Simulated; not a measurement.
# TlCs2F6C, r2SCAN: a self-consistent calculation at fixed positions

Program: an electronic-structure code (development build), plane waves with its own PAW datasets. The cell is a known structure type with other elements put in, then strained and with its atoms displaced. It was generated, and needn't be a real material.

## Input

Lengths are in Å, energies in eV and positions fractional. Keys for the starting density, mixing and convergence are left out.

```yaml
crystal:
  lattice:
    - [-0.033786, 4.592585, 4.521092]
    - [4.60531, 0.013164, 4.474142]
    - [4.58896, 4.529286, 0.029514]
  atoms:
    - { symbol: Tl, position: [0.495024, 0.498888, 0.513709] }
    - { symbol: Cs, position: [0.248173, 0.252038, 0.243934] }
    - { symbol: Cs, position: [0.746587, 0.74921, 0.739708] }
    - { symbol: F, position: [0.790195, 0.211623, 0.215216] }
    - { symbol: F, position: [0.21029, 0.788265, 0.227704] }
    - { symbol: F, position: [0.206955, 0.782559, 0.787945] }
    - { symbol: F, position: [0.773509, 0.219574, 0.794716] }
    - { symbol: F, position: [0.228672, 0.210955, 0.774249] }
    - { symbol: F, position: [0.777209, 0.785086, 0.215814] }
    - { symbol: C, position: [0.999041, 0.996683, 0.00353] }
kpoints:
  mp_grid: { grid: [4, 4, 4], shift: [0.0, 0.5, 0.0] }
magnetization:
  spin_polarized: false
scf:
  occupations: { method: fermi_dirac }
  lower_state_search: "off"
hamiltonian:
  pseudopotentials: { kind: paw }
  xc: r2scan
basis:
  ecutwfc: 500
```

## Result

- Free energy: -27939.1552 eV per cell, -2793.9155 eV per atom (its zero depends on the PAW datasets)
- Energy extrapolated to zero smearing: -27939.1261 eV per cell
- Valence electrons: 77
- k-points at the start of the run: 32
- Spin: not polarised

Electrons near each atom are the smooth valence density's integral over a sphere (radii in Å: Tl 1.40, Cs 1.40, F 0.96, C 1.06). The spheres may overlap, only waves up to 11 Å⁻¹ are summed, and the values aren't ionic charges.

| Atom | Electrons |
|---|---|
| Tl 1 | 11.07 |
| Cs 2 | 6.69 |
| Cs 3 | 6.69 |
| F 4 | 6.62 |
| F 5 | 6.62 |
| F 6 | 6.63 |
| F 7 | 6.63 |
| F 8 | 6.63 |
| F 9 | 6.62 |
| C 10 | 2.79 |

Long-wave Fourier components of the smooth valence density, as its integral over the cell times exp(-iG·r), in electrons:

| h k l | d, Å | Re | Im |
|---|---|---|---|
| 1 0 0 | 5.309 | 0.79 | -0.18 |
| 1 1 1 | 5.258 | 0.85 | 0.50 |
| 0 1 0 | 5.235 | 1.52 | 0.00 |
| 0 0 1 | 5.211 | 0.88 | 0.65 |
| 0 1 1 | 4.614 | 15.4 | -2.02 |
| 1 0 1 | 4.554 | 15.3 | -0.91 |
| 1 1 0 | 4.482 | 15.2 | 1.04 |
| 1 -1 0 | 3.259 | 7.27 | -0.77 |
| 1 1 2 | 3.224 | 6.67 | 1.53 |
| 2 1 1 | 3.222 | 6.37 | 0.59 |
| 1 0 -1 | 3.221 | 6.70 | 2.39 |
| 1 2 1 | 3.209 | 6.76 | -1.39 |
| 0 1 -1 | 3.168 | 6.53 | 0.43 |
| 1 -1 -1 | 2.787 | -8.50 | -0.47 |

This state isn't known to be the ground state.
